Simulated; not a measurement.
# Sb4As2S4, ωPBEh: a self-consistent calculation at fixed positions

Program: an electronic-structure code (development build), plane waves with its own PAW datasets. The cell is strained, with displaced atoms. It was generated, and needn't be a real material.

## Input

Lengths are in Å, energies in eV and positions fractional. Keys for the starting density, mixing and convergence are left out.

```yaml
crystal:
  lattice:
    - [0.019135, 3.929465, -0.001305]
    - [5.528265, -1.938754, 0.038097]
    - [-0.11772, 1.968227, -11.732867]
  atoms:
    - { symbol: Sb, position: [0.963609, 0.742055, 0.830278] }
    - { symbol: Sb, position: [0.054426, 0.267387, 0.175205] }
    - { symbol: Sb, position: [0.807607, 0.224607, 0.59986] }
    - { symbol: Sb, position: [0.183234, 0.767631, 0.393753] }
    - { symbol: As, position: [0.403727, 0.781857, 0.989941] }
    - { symbol: As, position: [0.59585, 0.228886, 0.017121] }
    - { symbol: S, position: [0.210021, 0.187908, 0.765416] }
    - { symbol: S, position: [0.794179, 0.82185, 0.234679] }
    - { symbol: S, position: [0.607555, 0.777743, 0.593097] }
    - { symbol: S, position: [0.417235, 0.210572, 0.407919] }
kpoints:
  mp_grid: { grid: [3, 2, 1], shift: [0, 0, 0] }
magnetization:
  spin_polarized: false
scf:
  occupations: { method: fermi_dirac }
hamiltonian:
  pseudopotentials: { kind: paw }
  xc: wpbeh
basis:
  ecutwfc: 420
```

## Result

The hybrid ran on the mesh above. Its free energy and density were then corrected to a 5×3×2 mesh, by adding the change that a PBE run showed between the two meshes.

- Free energy: -39270.0281 eV per cell, -3927.0028 eV per atom (its zero depends on the PAW datasets)
- Valence electrons: 114
- k-points at the start of the run: 4
- Spin: not polarised

Electrons near each atom are the smooth valence density's integral over a sphere (radii in Å: Sb 1.40, As 1.40, S 1.32). The spheres may overlap, only waves up to 11 Å⁻¹ are summed, and the values aren't ionic charges.

| Atom | Electrons |
|---|---|
| Sb 1 | 12.94 |
| Sb 2 | 12.96 |
| Sb 3 | 12.81 |
| Sb 4 | 12.82 |
| As 5 | 13.95 |
| As 6 | 13.95 |
| S 7 | 5.21 |
| S 8 | 5.24 |
| S 9 | 5.23 |
| S 10 | 5.26 |

Long-wave Fourier components of the smooth valence density, as its integral over the cell times exp(-iG·r), in electrons:

| h k l | d, Å | Re | Im |
|---|---|---|---|
| 0 0 1 | 11.731 | 11.1 | -1.29 |
| 0 0 2 | 5.865 | 13.1 | -0.42 |
| 0 1 0 | 5.537 | 11.5 | -0.05 |
| 0 1 -1 | 5.042 | 5.24 | -0.04 |
| 0 1 1 | 4.973 | -6.22 | 0.95 |
| 0 1 -2 | 4.062 | 37.1 | -0.27 |
| 0 1 2 | 3.991 | -30.3 | 0.12 |
| 0 0 3 | 3.910 | 8.14 | 0.04 |
| 1 0 0 | 3.672 | 4.88 | -0.50 |
| 1 0 1 | 3.666 | -21.3 | -1.07 |
| 1 -1 1 | 3.651 | 6.51 | -0.20 |
| 1 -1 0 | 3.643 | -19.6 | -0.90 |
| 1 0 -1 | 3.362 | -0.08 | -1.30 |
| 1 0 2 | 3.348 | -10.5 | 3.18 |

This state isn't known to be the ground state.
